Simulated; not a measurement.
# Cl12Ir4, PBE: a self-consistent calculation at fixed positions

Program: an electronic-structure code (development build), plane waves with its own PAW datasets. The cell is strained, with displaced atoms. It was generated, and needn't be a real material.

## Input

Lengths are in Å, energies in eV and positions fractional. Keys for the starting density, mixing and convergence are left out.

```yaml
crystal:
  lattice:
    - [-3.581546, 5.021201, -0.031024]
    - [3.690047, 0.011026, 10.828156]
    - [3.552919, 5.00092, 0.05097]
  atoms:
    - { symbol: Cl, position: [0.346315, 0.081133, 0.414362] }
    - { symbol: Cl, position: [0.779494, 0.094352, 0.026369] }
    - { symbol: Cl, position: [0.991572, 0.438423, 0.776866] }
    - { symbol: Cl, position: [0.463323, 0.436405, 0.285526] }
    - { symbol: Cl, position: [0.703785, 0.931791, 0.588137] }
    - { symbol: Cl, position: [0.223945, 0.928709, 0.01173] }
    - { symbol: Cl, position: [0.983125, 0.578446, 0.212614] }
    - { symbol: Cl, position: [0.578243, 0.569276, 0.731058] }
    - { symbol: Ir, position: [0.032471, 0.086274, 0.218618] }
    - { symbol: Ir, position: [0.198508, 0.434958, 0.065988] }
    - { symbol: Ir, position: [0.997282, 0.920339, 0.800656] }
    - { symbol: Ir, position: [0.775904, 0.593301, 0.987489] }
    - { symbol: Cl, position: [0.350349, 0.249832, 0.88912] }
    - { symbol: Cl, position: [0.908868, 0.235543, 0.345917] }
    - { symbol: Cl, position: [0.674891, 0.770506, 0.075935] }
    - { symbol: Cl, position: [0.131139, 0.752381, 0.632975] }
kpoints:
  mp_grid: { grid: [3, 2, 3], shift: [0.5, 0.0, 0.0] }
magnetization:
  spin_polarized: false
scf:
  occupations: { method: fermi_dirac }
  lower_state_search: "off"
hamiltonian:
  pseudopotentials: { kind: paw }
  xc: pbe
basis:
  ecutwfc: 420
```

## Result

- Free energy: -60698.5807 eV per cell, -3793.6613 eV per atom (its zero depends on the PAW datasets)
- Energy extrapolated to zero smearing: -60698.5443 eV per cell
- Valence electrons: 152
- k-points at the start of the run: 10
- Spin: not polarised

Electrons near each atom are the smooth valence density's integral over a sphere (radii in Å: Cl 1.28, Ir 1.40). The spheres may overlap, only waves up to 11 Å⁻¹ are summed, and the values aren't ionic charges.

| Atom | Electrons |
|---|---|
| Cl 1 | 6.12 |
| Cl 2 | 6.23 |
| Cl 3 | 6.12 |
| Cl 4 | 6.25 |
| Cl 5 | 6.15 |
| Cl 6 | 6.31 |
| Cl 7 | 6.38 |
| Cl 8 | 6.25 |
| Ir 9 | 15.96 |
| Ir 10 | 15.66 |
| Ir 11 | 15.85 |
| Ir 12 | 16.09 |
| Cl 13 | 6.13 |
| Cl 14 | 6.34 |
| Cl 15 | 6.32 |
| Cl 16 | 6.12 |

Long-wave Fourier components of the smooth valence density, as its integral over the cell times exp(-iG·r), in electrons:

| h k l | d, Å | Re | Im |
|---|---|---|---|
| 0 1 0 | 10.785 | 0.54 | 1.40 |
| 1 -1 0 | 5.649 | 33.3 | -2.62 |
| 0 1 1 | 5.627 | -38.6 | 5.70 |
| 1 0 0 | 5.603 | 35.6 | 0.28 |
| 0 0 1 | 5.568 | 38.7 | -5.47 |
| 0 2 0 | 5.393 | 33.8 | -5.11 |
| 1 0 1 | 5.011 | 6.33 | -0.12 |
| 1 -2 0 | 4.564 | -9.35 | -2.81 |
| 0 2 1 | 4.559 | -7.62 | -4.22 |
| 1 1 1 | 4.551 | -23.6 | 1.21 |
| 1 -1 1 | 4.537 | 31.8 | -2.02 |
| 1 1 0 | 4.491 | -2.26 | -1.81 |
| 0 1 -1 | 4.467 | 4.92 | 1.16 |
| 1 2 1 | 3.678 | 0.14 | -3.70 |

This state isn't known to be the ground state.
